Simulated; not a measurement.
# Na4B3, r2SCAN: a self-consistent calculation at fixed positions

Program: an electronic-structure code (development build), plane waves with its own PAW datasets. The cell is a crystal's, with a point defect. It was generated, and needn't be a real material.

## Input

Lengths are in Å, energies in eV and positions fractional. Keys for the starting density, mixing and convergence are left out.

```yaml
crystal:
  lattice:
    - [5.333318, -0.000954, -0.03188]
    - [-0.000614, 3.41437, -0.022547]
    - [-0.034555, -0.037957, 5.794138]
  atoms:
    - { symbol: Na, position: [0.007135, 0.256348, 0.177542] }
    - { symbol: Na, position: [0.484352, 0.708995, 0.683627] }
    - { symbol: Na, position: [0.502731, 0.263703, 0.316614] }
    - { symbol: Na, position: [0.988798, 0.755909, 0.815917] }
    - { symbol: B, position: [0.320754, 0.732316, 0.087427] }
    - { symbol: B, position: [0.172414, 0.262455, 0.587224] }
    - { symbol: B, position: [0.658546, 0.235633, 0.912907] }
kpoints:
  mp_grid: { grid: [4, 5, 3], shift: [0.5, 0.0, 0.5] }
magnetization:
  spin_polarized: false
scf:
  occupations: { method: fermi_dirac }
  lower_state_search: "off"
hamiltonian:
  pseudopotentials: { kind: paw }
  xc: r2scan
basis:
  ecutwfc: 500
```

## Result

- Free energy: -6411.8117 eV per cell, -915.9731 eV per atom (its zero depends on the PAW datasets)
- Energy extrapolated to zero smearing: -6411.7632 eV per cell
- Valence electrons: 45
- k-points at the start of the run: 30
- Spin: not polarised

Electrons near each atom are the smooth valence density's integral over a sphere (radii in Å: Na 1.40, B 1.15). The spheres may overlap, only waves up to 11 Å⁻¹ are summed, and the values aren't ionic charges.

| Atom | Electrons |
|---|---|
| Na 1 | 8.58 |
| Na 2 | 8.73 |
| Na 3 | 8.65 |
| Na 4 | 8.70 |
| B 5 | 2.30 |
| B 6 | 2.27 |
| B 7 | 2.30 |

Long-wave Fourier components of the smooth valence density, as its integral over the cell times exp(-iG·r), in electrons:

| h k l | d, Å | Re | Im |
|---|---|---|---|
| 0 0 1 | 5.793 | 2.44 | 1.49 |
| 1 0 0 | 5.333 | -1.16 | -2.78 |
| 1 0 -1 | 3.947 | 10.7 | 1.25 |
| 1 0 1 | 3.901 | 8.75 | 2.20 |
| 0 1 0 | 3.414 | -2.56 | -1.84 |
| 0 1 -1 | 2.958 | 22.7 | 1.42 |
| 0 1 1 | 2.925 | -20.7 | 0.46 |
| 0 0 2 | 2.897 | -15.5 | -1.54 |
| 1 -1 0 | 2.876 | 1.03 | 0.66 |
| 1 1 0 | 2.875 | 3.25 | 0.34 |
| 2 0 0 | 2.667 | 23.3 | 0.36 |
| 1 1 -1 | 2.593 | 1.20 | -1.01 |
| 1 -1 1 | 2.581 | -2.13 | 1.41 |
| 1 -1 -1 | 2.571 | -2.43 | -1.53 |

This state isn't known to be the ground state.
